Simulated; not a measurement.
# Gd8Ru2, PBE: a self-consistent calculation at fixed positions

Program: an electronic-structure code (development build), plane waves with its own PAW datasets. The cell is a known structure type with other elements put in, then strained and with its atoms displaced. It was generated, and needn't be a real material.

## Input

Lengths are in Å, energies in eV and positions fractional. Keys for the starting density, mixing and convergence are left out.

```yaml
crystal:
  lattice:
    - [-4.497682, 4.473584, 4.119799]
    - [4.468553, -4.447752, 4.060004]
    - [4.458979, 4.40905, -4.091695]
  atoms:
    - { symbol: Gd, position: [0.221889, 0.942047, 0.298567] }
    - { symbol: Gd, position: [0.6394, 0.852597, 0.192704] }
    - { symbol: Gd, position: [0.61018, 0.932406, 0.688533] }
    - { symbol: Gd, position: [0.651109, 0.471266, 0.79886] }
    - { symbol: Gd, position: [0.502882, 0.331053, 0.182117] }
    - { symbol: Gd, position: [0.073167, 0.765996, 0.699298] }
    - { symbol: Gd, position: [0.119384, 0.331348, 0.796596] }
    - { symbol: Gd, position: [0.083213, 0.375717, 0.305748] }
    - { symbol: Ru, position: [0.016639, 0.008847, 0.002282] }
    - { symbol: Ru, position: [0.724173, 0.230787, 0.499937] }
kpoints:
  mp_grid: { grid: [3, 3, 3], shift: [0.5, 0.5, 0.5] }
magnetization:
  spin_polarized: false
scf:
  occupations: { method: fermi_dirac }
  lower_state_search: "off"
hamiltonian:
  pseudopotentials: { kind: paw }
  xc: pbe
basis:
  ecutwfc: 420
```

## Result

- Free energy: -86360.5972 eV per cell, -8636.0597 eV per atom (its zero depends on the PAW datasets)
- Energy extrapolated to zero smearing: -86357.2259 eV per cell
- Valence electrons: 176
- k-points at the start of the run: 14
- Spin: not polarised

Electrons near each atom are the smooth valence density's integral over a sphere (radii in Å: Gd 1.40, Ru 1.40). The spheres may overlap, only waves up to 11 Å⁻¹ are summed, and the values aren't ionic charges.

| Atom | Electrons |
|---|---|
| Gd 1 | 15.94 |
| Gd 2 | 15.86 |
| Gd 3 | 15.85 |
| Gd 4 | 15.85 |
| Gd 5 | 15.86 |
| Gd 6 | 15.86 |
| Gd 7 | 15.88 |
| Gd 8 | 15.85 |
| Ru 9 | 15.23 |
| Ru 10 | 15.19 |

Long-wave Fourier components of the smooth valence density, as its integral over the cell times exp(-iG·r), in electrons:

| h k l | d, Å | Re | Im |
|---|---|---|---|
| 1 -1 0 | 6.324 | 1.94 | 0.32 |
| 0 0 1 | 6.269 | 0.37 | 0.52 |
| 1 0 -1 | 6.052 | 16.7 | -17.1 |
| 1 0 0 | 6.036 | 6.82 | 6.74 |
| 0 1 0 | 6.010 | 13.9 | -15.9 |
| 0 1 -1 | 5.998 | 10.1 | 14.9 |
| 1 -1 -1 | 4.464 | 36.8 | 3.21 |
| 1 -1 1 | 4.441 | 38.5 | -6.03 |
| 1 1 -1 | 4.090 | 7.99 | -8.53 |
| 2 -1 -1 | 3.608 | -4.24 | -7.97 |
| 2 -1 0 | 3.599 | -7.63 | 1.56 |
| 1 -2 0 | 3.582 | -11.0 | 6.59 |
| 1 0 -2 | 3.580 | -8.27 | -7.85 |
| 1 -2 1 | 3.574 | -5.80 | -9.31 |

This state isn't known to be the ground state.
